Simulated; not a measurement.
# Nb6Pb2, a composed functional: a self-consistent calculation at fixed positions

Program: an electronic-structure code (development build), plane waves with its own PAW datasets. The cell is a crystal's, with a point defect. It was generated, and needn't be a real material.

## Input

Lengths are in Å, energies in eV and positions fractional. Keys for the starting density, mixing and convergence are left out.

```yaml
crystal:
  lattice:
    - [5.505172, -0.000955, -0.028456]
    - [-0.000955, 5.371698, -0.014274]
    - [-0.028456, -0.014274, 5.432312]
  atoms:
    - { symbol: Nb, position: [0.270827, 0.059294, 0.455756] }
    - { symbol: Nb, position: [0.447768, 0.772603, 0.963759] }
    - { symbol: Nb, position: [0.781161, 0.008062, 0.532089] }
    - { symbol: Nb, position: [0.568301, 0.313582, 0.029491] }
    - { symbol: Nb, position: [0.032307, 0.431685, 0.769332] }
    - { symbol: Pb, position: [0.078789, 0.527702, 0.346822] }
    - { symbol: Pb, position: [0.989554, 0.979837, 0.976985] }
    - { symbol: Nb, position: [0.494342, 0.530299, 0.545171] }
kpoints:
  mp_grid: { grid: [3, 4, 4], shift: [0.0, 0.0, 0.0] }
magnetization:
  spin_polarized: false
scf:
  occupations: { method: tetrahedron }
  lower_state_search: "off"
hamiltonian:
  pseudopotentials: { kind: paw }
  xc:
    exchange: { pbe: { weight: 1.0, kappa: 0.581, mu: 0.1344 } }
    correlation: lda
basis:
  ecutwfc: 420
```

## Result

- Free energy: -50927.8949 eV per cell, -6365.9869 eV per atom (its zero depends on the PAW datasets)
- Valence electrons: 106
- k-points at the start of the run: 26
- Spin: not polarised

Electrons near each atom are the smooth valence density's integral over a sphere (radii in Å: Nb 1.40, Pb 1.40). The spheres may overlap, only waves up to 11 Å⁻¹ are summed, and the values aren't ionic charges.

| Atom | Electrons |
|---|---|
| Nb 1 | 11.44 |
| Nb 2 | 11.48 |
| Nb 3 | 11.39 |
| Nb 4 | 11.37 |
| Nb 5 | 11.65 |
| Pb 6 | 12.59 |
| Pb 7 | 12.45 |
| Nb 8 | 11.60 |

Long-wave Fourier components of the smooth valence density, as the integral over the cell of the density times exp(-iG·r), in electrons:

| h k l | d, Å | Re | Im |
|---|---|---|---|
| 1 0 0 | 5.505 | 2.15 | -6.29 |
| 0 0 1 | 5.432 | -3.95 | 5.48 |
| 0 1 0 | 5.372 | -2.16 | -2.63 |
| 1 0 -1 | 3.887 | 2.35 | 3.26 |
| 1 0 1 | 3.847 | -7.07 | 4.85 |
| 1 -1 0 | 3.845 | 1.07 | 8.71 |
| 1 1 0 | 3.844 | 7.86 | 2.45 |
| 0 1 -1 | 3.830 | 3.22 | 3.17 |
| 0 1 1 | 3.809 | 3.48 | 1.39 |
| 1 1 -1 | 3.154 | 6.66 | -5.30 |
| 1 -1 -1 | 3.144 | 7.39 | -6.61 |
| 1 -1 1 | 3.133 | -10.1 | -1.52 |
| 1 1 1 | 3.122 | 16.7 | -1.40 |
| 2 0 0 | 2.752 | 19.8 | -3.68 |

This state isn't known to be the ground state.
